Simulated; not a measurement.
# Li15Cl16, PBE: a self-consistent calculation at fixed positions

Program: an electronic-structure code (development build), plane waves with its own PAW datasets. The cell is a crystal's, with a point defect. It was generated, and needn't be a real material.

## Input

Lengths are in Å, energies in eV and positions fractional. Keys for the starting density, mixing and convergence are left out.

```yaml
crystal:
  lattice:
    - [-5.09170606, 5.09170606, 5.09170606]
    - [5.09170606, -5.09170606, 5.09170606]
    - [5.09170606, 5.09170606, -5.09170606]
  atoms:
    - { symbol: Li, position: [0.0, 0.25, 0.75] }
    - { symbol: Li, position: [0.0, 0.5, 0.5] }
    - { symbol: Li, position: [0.0, 0.75, 0.25] }
    - { symbol: Li, position: [0.25, 0.0, 0.75] }
    - { symbol: Li, position: [0.25, 0.25, 0.5] }
    - { symbol: Li, position: [0.25, 0.5, 0.25] }
    - { symbol: Li, position: [0.25, 0.75, 0.0] }
    - { symbol: Li, position: [0.5, 0.0, 0.5] }
    - { symbol: Li, position: [0.5, 0.25, 0.25] }
    - { symbol: Li, position: [0.5, 0.5, 0.0] }
    - { symbol: Li, position: [0.5, 0.75, 0.75] }
    - { symbol: Li, position: [0.75, 0.0, 0.25] }
    - { symbol: Li, position: [0.75, 0.25, 0.0] }
    - { symbol: Li, position: [0.75, 0.5, 0.75] }
    - { symbol: Li, position: [0.75, 0.75, 0.5] }
    - { symbol: Cl, position: [0.5, 0.5, 0.5] }
    - { symbol: Cl, position: [0.5, 0.75, 0.25] }
    - { symbol: Cl, position: [0.5, 0.0, 0.0] }
    - { symbol: Cl, position: [0.5, 0.25, 0.75] }
    - { symbol: Cl, position: [0.75, 0.5, 0.25] }
    - { symbol: Cl, position: [0.75, 0.75, 0.0], spin: 0.1667 }
    - { symbol: Cl, position: [0.75, 0.0, 0.75], spin: 0.1667 }
    - { symbol: Cl, position: [0.75, 0.25, 0.5] }
    - { symbol: Cl, position: [0.0, 0.5, 0.0] }
    - { symbol: Cl, position: [0.0, 0.75, 0.75], spin: 0.1667 }
    - { symbol: Cl, position: [0.0, 0.0, 0.5] }
    - { symbol: Cl, position: [0.0, 0.25, 0.25], spin: 0.1667 }
    - { symbol: Cl, position: [0.25, 0.5, 0.75] }
    - { symbol: Cl, position: [0.25, 0.75, 0.5] }
    - { symbol: Cl, position: [0.25, 0.0, 0.25], spin: 0.1667 }
    - { symbol: Cl, position: [0.25, 0.25, 0.0], spin: 0.1667 }
kpoints:
  mp_grid: { grid: [3, 3, 3], shift: [0.5, 0.5, 0.5] }
magnetization:
  spin_polarized: true
scf:
  occupations: { method: fermi_dirac, width: 0.0342 }
hamiltonian:
  pseudopotentials: { kind: paw }
  xc: pbe
basis:
  ecutwfc: 420
```

## Result

- Free energy: -20395.7831 eV per cell, -657.9285 eV per atom (its zero depends on the PAW datasets)
- Energy extrapolated to zero smearing: -20395.7442 eV per cell
- Valence electrons: 157
- k-points at the start of the run: 4
- Spin: collinear, with every site's spin moment under 0.01 μB

Electrons near each atom are the smooth valence density's integral over a sphere (radii in Å: Li 1.40, Cl 1.28). The spheres may overlap, only waves up to 11 Å⁻¹ are summed, and the values aren't ionic charges.

| Atom | Electrons |
|---|---|
| Li 1 | 2.69 |
| Li 2 | 2.70 |
| Li 3 | 2.69 |
| Li 4 | 2.69 |
| Li 5 | 2.69 |
| Li 6 | 2.69 |
| Li 7 | 2.69 |
| Li 8 | 2.70 |
| Li 9 | 2.69 |
| Li 10 | 2.70 |
| Li 11 | 2.69 |
| Li 12 | 2.69 |
| Li 13 | 2.69 |
| Li 14 | 2.69 |
| Li 15 | 2.69 |
| Cl 16 | 6.27 |
| Cl 17 | 6.27 |
| Cl 18 | 6.27 |
| Cl 19 | 6.27 |
| Cl 20 | 6.27 |
| Cl 21 | 6.22 |
| Cl 22 | 6.22 |
| Cl 23 | 6.27 |
| Cl 24 | 6.27 |
| Cl 25 | 6.22 |
| Cl 26 | 6.27 |
| Cl 27 | 6.22 |
| Cl 28 | 6.27 |
| Cl 29 | 6.27 |
| Cl 30 | 6.22 |
| Cl 31 | 6.22 |

Long-wave Fourier components of the smooth valence density, as its integral over the cell times exp(-iG·r), in electrons:

| h k l | d, Å | Re | Im |
|---|---|---|---|
| 0 0 1 | 7.201 | -2.54 | 0.00 |
| 0 1 0 | 7.201 | -2.54 | 0.00 |
| 0 1 -1 | 7.201 | -2.54 | 0.00 |
| 1 0 0 | 7.201 | -2.54 | 0.00 |
| 1 0 -1 | 7.201 | -2.54 | 0.00 |
| 1 -1 0 | 7.201 | -2.54 | 0.00 |
| 1 1 -1 | 5.092 | -2.24 | 0.00 |
| 1 -1 1 | 5.092 | -2.24 | 0.00 |
| 1 -1 -1 | 5.092 | -2.24 | 0.00 |
| 0 1 1 | 4.157 | -2.13 | 0.00 |
| 0 1 -2 | 4.157 | -2.13 | 0.00 |
| 1 0 1 | 4.157 | -2.13 | 0.00 |
| 1 0 -2 | 4.157 | -2.13 | 0.00 |
| 1 -2 0 | 4.157 | -2.13 | 0.00 |

This state isn't known to be the ground state.
